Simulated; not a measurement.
# S8Mg2P4, a composed functional: a self-consistent calculation at fixed positions

Program: an electronic-structure code (development build), plane waves with its own PAW datasets. The cell is a known structure type with other elements put in, at an estimated volume. It was generated, and needn't be a real material.

## Input

Lengths are in Å, energies in eV and positions fractional. Keys for the starting density, mixing and convergence are left out.

```yaml
crystal:
  lattice:
    - [0.0, 5.273836, 5.273836]
    - [5.273836, 0.0, 5.273836]
    - [5.273836, 5.273836, 0.0]
  atoms:
    - { symbol: S, position: [0.383, 0.383, 0.383] }
    - { symbol: S, position: [0.399, 0.867, 0.867] }
    - { symbol: S, position: [0.383, 0.383, 0.851] }
    - { symbol: S, position: [0.867, 0.399, 0.867] }
    - { symbol: S, position: [0.851, 0.383, 0.383] }
    - { symbol: S, position: [0.867, 0.867, 0.867] }
    - { symbol: S, position: [0.383, 0.851, 0.383] }
    - { symbol: S, position: [0.867, 0.867, 0.399] }
    - { symbol: Mg, position: [0.0, 0.0, 0.0] }
    - { symbol: Mg, position: [0.25, 0.25, 0.25] }
    - { symbol: P, position: [0.625, 0.625, 0.625] }
    - { symbol: P, position: [0.125, 0.625, 0.625] }
    - { symbol: P, position: [0.625, 0.625, 0.125] }
    - { symbol: P, position: [0.625, 0.125, 0.625] }
kpoints:
  mp_grid: { grid: [3, 3, 3], shift: [0.0, 0.0, 0.0] }
magnetization:
  spin_polarized: false
scf:
  occupations: { method: fermi_dirac }
  lower_state_search: "off"
hamiltonian:
  pseudopotentials: { kind: paw }
  xc: { exchange: { slater: 0.63, rpbe: 0.37 }, correlation: pbe }
basis:
  ecutwfc: 420
```

## Result

- Free energy: -13701.8776 eV per cell, -978.7055 eV per atom (its zero depends on the PAW datasets)
- Energy extrapolated to zero smearing: -13701.8735 eV per cell
- Valence electrons: 88
- k-points at the start of the run: 4
- Spin: not polarised

Electrons near each atom are the smooth valence density's integral over a sphere (radii in Å: S 1.32, Mg 1.40, P 1.39). The spheres may overlap, only waves up to 11 Å⁻¹ are summed, and the values aren't ionic charges.

| Atom | Electrons |
|---|---|
| S 1 | 5.22 |
| S 2 | 5.22 |
| S 3 | 5.22 |
| S 4 | 5.22 |
| S 5 | 5.22 |
| S 6 | 5.22 |
| S 7 | 5.22 |
| S 8 | 5.22 |
| Mg 9 | 9.10 |
| Mg 10 | 9.10 |
| P 11 | 4.08 |
| P 12 | 4.08 |
| P 13 | 4.08 |
| P 14 | 4.08 |

Long-wave Fourier components of the smooth valence density, as its integral over the cell times exp(-iG·r), in electrons:

| h k l | d, Å | Re | Im |
|---|---|---|---|
| 0 0 1 | 6.090 | 1.44 | -1.44 |
| 0 1 0 | 6.090 | 1.44 | -1.44 |
| 1 0 0 | 6.090 | 1.44 | -1.44 |
| 1 1 1 | 6.090 | 1.44 | 1.44 |
| 0 1 -1 | 3.729 | 15.6 | 0.00 |
| 1 0 -1 | 3.729 | 15.6 | 0.00 |
| 1 1 2 | 3.729 | 15.6 | 0.00 |
| 1 2 1 | 3.729 | 15.6 | 0.00 |
| 1 -1 0 | 3.729 | 15.6 | 0.00 |
| 2 1 1 | 3.729 | 15.6 | 0.00 |
| 0 1 2 | 3.180 | 9.40 | 9.40 |
| 0 2 1 | 3.180 | 9.40 | 9.40 |
| 1 0 2 | 3.180 | 9.40 | 9.40 |
| 1 1 -1 | 3.180 | 9.40 | -9.40 |

This state isn't known to be the ground state.
